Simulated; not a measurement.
# Pb2SrAl2Se2Pd2O6, a composed functional: a self-consistent calculation at fixed positions

Program: an electronic-structure code (development build), plane waves with its own PAW datasets. The cell is a stack of two films. It was generated, and needn't be a real material.

## Input

Lengths are in Å, energies in eV and positions fractional. Keys for the starting density, mixing and convergence are left out.

```yaml
crystal:
  lattice:
    - [6.339538, 0.044018, -0.07662]
    - [0.736931, -4.182001, -0.019774]
    - [-0.132423, 0.02896, 11.105068]
  atoms:
    - { symbol: Pb, position: [0.510393, 0.964474, 0.189028] }
    - { symbol: Pb, position: [0.104918, 0.098304, 0.29044] }
    - { symbol: Sr, position: [0.220478, 0.596428, 0.05207] }
    - { symbol: Al, position: [0.880463, 0.768405, 0.340577] }
    - { symbol: Al, position: [0.766872, 0.281522, 0.138385] }
    - { symbol: Se, position: [0.546615, 0.51769, 0.873207] }
    - { symbol: Se, position: [0.043041, 0.486697, 0.517339] }
    - { symbol: Pd, position: [0.323852, 0.023742, 0.692065] }
    - { symbol: Pd, position: [0.824209, 0.04609, 0.688141] }
    - { symbol: O, position: [0.336849, 0.261804, 0.81816] }
    - { symbol: O, position: [0.861489, 0.727964, 0.555598] }
    - { symbol: O, position: [0.293905, 0.809194, 0.558214] }
    - { symbol: O, position: [0.779509, 0.318472, 0.862309] }
    - { symbol: O, position: [0.553841, 0.76684, 0.723092] }
    - { symbol: O, position: [0.103484, 0.322003, 0.676622] }
kpoints:
  mp_grid: { grid: [3, 4, 2], shift: [0.5, 0.5, 0.5] }
magnetization:
  spin_polarized: false
scf:
  occupations: { method: gaussian, width: 0.0314 }
  lower_state_search: "off"
hamiltonian:
  pseudopotentials: { kind: paw }
  xc: { exchange: { rpw86: 0.34, pbe: 0.66 }, correlation: pbe }
basis:
  ecutwfc: 420
```

## Result

- Free energy: -56841.6152 eV per cell, -3789.4410 eV per atom (its zero depends on the PAW datasets)
- Energy extrapolated to zero smearing: -56841.6129 eV per cell
- Valence electrons: 148
- k-points at the start of the run: 12
- Spin: not polarised

Electrons near each atom are the smooth valence density's integral over a sphere (radii in Å: Pb 1.40, Sr 1.40, Al 1.40, Se 1.40, Pd 1.40, O 0.95). The spheres may overlap, only waves up to 11 Å⁻¹ are summed, and the values aren't ionic charges.

| Atom | Electrons |
|---|---|
| Pb 1 | 12.37 |
| Pb 2 | 12.38 |
| Sr 3 | 8.08 |
| Al 4 | 2.38 |
| Al 5 | 2.14 |
| Se 6 | 16.25 |
| Se 7 | 16.79 |
| Pd 8 | 19.74 |
| Pd 9 | 17.20 |
| O 10 | 5.79 |
| O 11 | 6.11 |
| O 12 | 5.64 |
| O 13 | 5.82 |
| O 14 | 5.80 |
| O 15 | 5.80 |

Long-wave Fourier components of the smooth valence density, as its integral over the cell times exp(-iG·r), in electrons:

| h k l | d, Å | Re | Im |
|---|---|---|---|
| 0 0 1 | 11.102 | -15.1 | 37.6 |
| 1 0 0 | 6.250 | 0.10 | -12.5 |
| 0 0 2 | 5.551 | -27.5 | -21.5 |
| 1 0 -1 | 5.500 | -25.4 | 15.7 |
| 1 0 1 | 5.394 | -38.2 | -4.61 |
| 1 0 -2 | 4.198 | 26.1 | 6.08 |
| 0 1 0 | 4.187 | 11.4 | -5.09 |
| 1 0 2 | 4.104 | 9.84 | -10.3 |
| 0 1 -1 | 3.925 | -17.4 | -2.09 |
| 0 1 1 | 3.911 | -4.86 | -7.39 |
| 1 1 0 | 3.782 | -9.53 | -15.2 |
| 0 0 3 | 3.701 | -1.61 | 10.2 |
| 1 1 -1 | 3.600 | 18.1 | -4.04 |
| 1 1 1 | 3.560 | 23.3 | 7.90 |

This state isn't known to be the ground state.
